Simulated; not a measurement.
# Cu2Te2, a composed functional: a self-consistent calculation at fixed positions

Program: an electronic-structure code (development build), plane waves with its own PAW datasets. The cell is strained, with displaced atoms. It was generated, and needn't be a real material.

## Input

Lengths are in Å, energies in eV and positions fractional. Keys for the starting density, mixing and convergence are left out.

```yaml
crystal:
  lattice:
    - [3.12677, -0.017937, 0.012889]
    - [-0.023264, 4.056595, -0.010905]
    - [0.028417, -0.018537, 6.921959]
  atoms:
    - { symbol: Cu, position: [0.246697, 0.735778, 0.462605], spin: 1.0 }
    - { symbol: Cu, position: [0.744359, 0.265327, 0.552917], spin: 1.0 }
    - { symbol: Te, position: [0.266794, 0.25316, 0.224311] }
    - { symbol: Te, position: [0.743924, 0.761901, 0.788174] }
kpoints:
  mp_grid: { grid: [4, 3, 2], shift: [0, 0, 0] }
magnetization:
  spin_polarized: true
scf:
  occupations: { method: fermi_dirac, width: 0.1372 }
hamiltonian:
  pseudopotentials: { kind: paw }
  xc:
    exchange: pbe
    correlation: pbe
    exx: { coeff: 0.23, omega: 0.247 }
basis:
  ecutwfc: 420
```

## Result

The hybrid ran on the mesh above. Its free energy and density were then corrected to a 6×5×3 mesh, by adding the change that a PBE run showed between the two meshes.

- Free energy: -27216.7854 eV per cell, -6804.1964 eV per atom (its zero depends on the PAW datasets)
- Valence electrons: 70
- k-points at the start of the run: 14
- Spin: collinear, with every site's spin moment under 0.01 μB

Electrons near each atom are the smooth valence density's integral over a sphere (radii in Å: Cu 1.40, Te 1.40). The spheres may overlap, only waves up to 11 Å⁻¹ are summed, and the values aren't ionic charges.

| Atom | Electrons |
|---|---|
| Cu 1 | 18.64 |
| Cu 2 | 18.64 |
| Te 3 | 14.09 |
| Te 4 | 14.10 |

Long-wave Fourier components of the smooth valence density, as its integral over the cell times exp(-iG·r), in electrons:

| h k l | d, Å | Re | Im |
|---|---|---|---|
| 0 0 1 | 6.922 | -28.8 | 1.46 |
| 0 1 0 | 4.056 | -2.40 | -0.02 |
| 0 1 -1 | 3.508 | 14.9 | -0.43 |
| 0 1 1 | 3.492 | -8.97 | 1.17 |
| 0 0 2 | 3.461 | 6.73 | -1.03 |
| 1 0 0 | 3.127 | -1.61 | 0.04 |
| 1 0 1 | 2.858 | -25.6 | 1.46 |
| 1 0 -1 | 2.841 | 25.4 | 0.72 |
| 0 1 -2 | 2.640 | 18.5 | 1.37 |
| 0 1 2 | 2.626 | -23.5 | 2.54 |
| 1 -1 0 | 2.490 | -10.8 | -0.62 |
| 1 1 0 | 2.463 | 10.9 | 1.91 |
| 1 -1 1 | 2.350 | 26.7 | -0.47 |
| 1 -1 -1 | 2.336 | 27.9 | 2.13 |

This state isn't known to be the ground state.
